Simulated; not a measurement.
# Pd4Nd2, PBE: a self-consistent calculation at fixed positions

Program: an electronic-structure code (development build), plane waves with its own PAW datasets. The cell is a known structure type with other elements put in, then strained and with its atoms displaced. It was generated, and needn't be a real material.

## Input

Lengths are in Å, energies in eV and positions fractional. Keys for the starting density, mixing and convergence are left out.

```yaml
crystal:
  lattice:
    - [-2.188043, 3.672303, 3.953238]
    - [4.388374, -0.032786, 0.038338]
    - [2.135453, 3.387454, -3.714315]
  atoms:
    - { symbol: Pd, position: [0.225139, 0.17552, 0.867629] }
    - { symbol: Pd, position: [0.608143, 0.146212, 0.292165] }
    - { symbol: Pd, position: [0.777984, 0.830145, 0.117609] }
    - { symbol: Pd, position: [0.387877, 0.831306, 0.725843] }
    - { symbol: Nd, position: [0.787597, 0.542561, 0.699335] }
    - { symbol: Nd, position: [0.213164, 0.484748, 0.27884] }
kpoints:
  mp_grid: { grid: [4, 5, 4], shift: [0.5, 0.0, 0.5] }
magnetization:
  spin_polarized: false
scf:
  occupations: { method: fermi_dirac }
  lower_state_search: "off"
hamiltonian:
  pseudopotentials: { kind: paw }
  xc: pbe
basis:
  ecutwfc: 420
```

## Result

- Free energy: -42553.8408 eV per cell, -7092.3068 eV per atom (its zero depends on the PAW datasets)
- Energy extrapolated to zero smearing: -42553.2246 eV per cell
- Valence electrons: 100
- k-points at the start of the run: 40
- Spin: not polarised

Electrons near each atom are the smooth valence density's integral over a sphere (radii in Å: Pd 1.40, Nd 1.40). The spheres may overlap, only waves up to 11 Å⁻¹ are summed, and the values aren't ionic charges.

| Atom | Electrons |
|---|---|
| Pd 1 | 17.46 |
| Pd 2 | 17.45 |
| Pd 3 | 17.43 |
| Pd 4 | 17.51 |
| Nd 5 | 11.54 |
| Nd 6 | 11.55 |

Long-wave Fourier components of the smooth valence density, as its integral over the cell times exp(-iG·r), in electrons:

| h k l | d, Å | Re | Im |
|---|---|---|---|
| 1 0 0 | 5.378 | -13.9 | -0.36 |
| 0 0 1 | 5.032 | 10.2 | 1.01 |
| 1 0 -1 | 3.846 | -13.6 | -1.06 |
| 0 1 0 | 3.841 | 11.2 | 2.27 |
| 1 -1 -1 | 3.782 | 9.39 | -0.73 |
| 1 -1 0 | 3.751 | -0.99 | 1.64 |
| 0 1 1 | 3.699 | 1.76 | 0.36 |
| 1 0 1 | 3.524 | 26.1 | -1.16 |
| 1 1 0 | 2.735 | -19.3 | 1.07 |
| 2 -1 -1 | 2.713 | -19.0 | 0.81 |
| 2 0 0 | 2.689 | -26.2 | 0.54 |
| 0 1 -1 | 2.659 | 12.9 | 1.57 |
| 2 -1 0 | 2.640 | 26.5 | -0.01 |
| 1 1 1 | 2.622 | 27.5 | 0.27 |

This state isn't known to be the ground state.
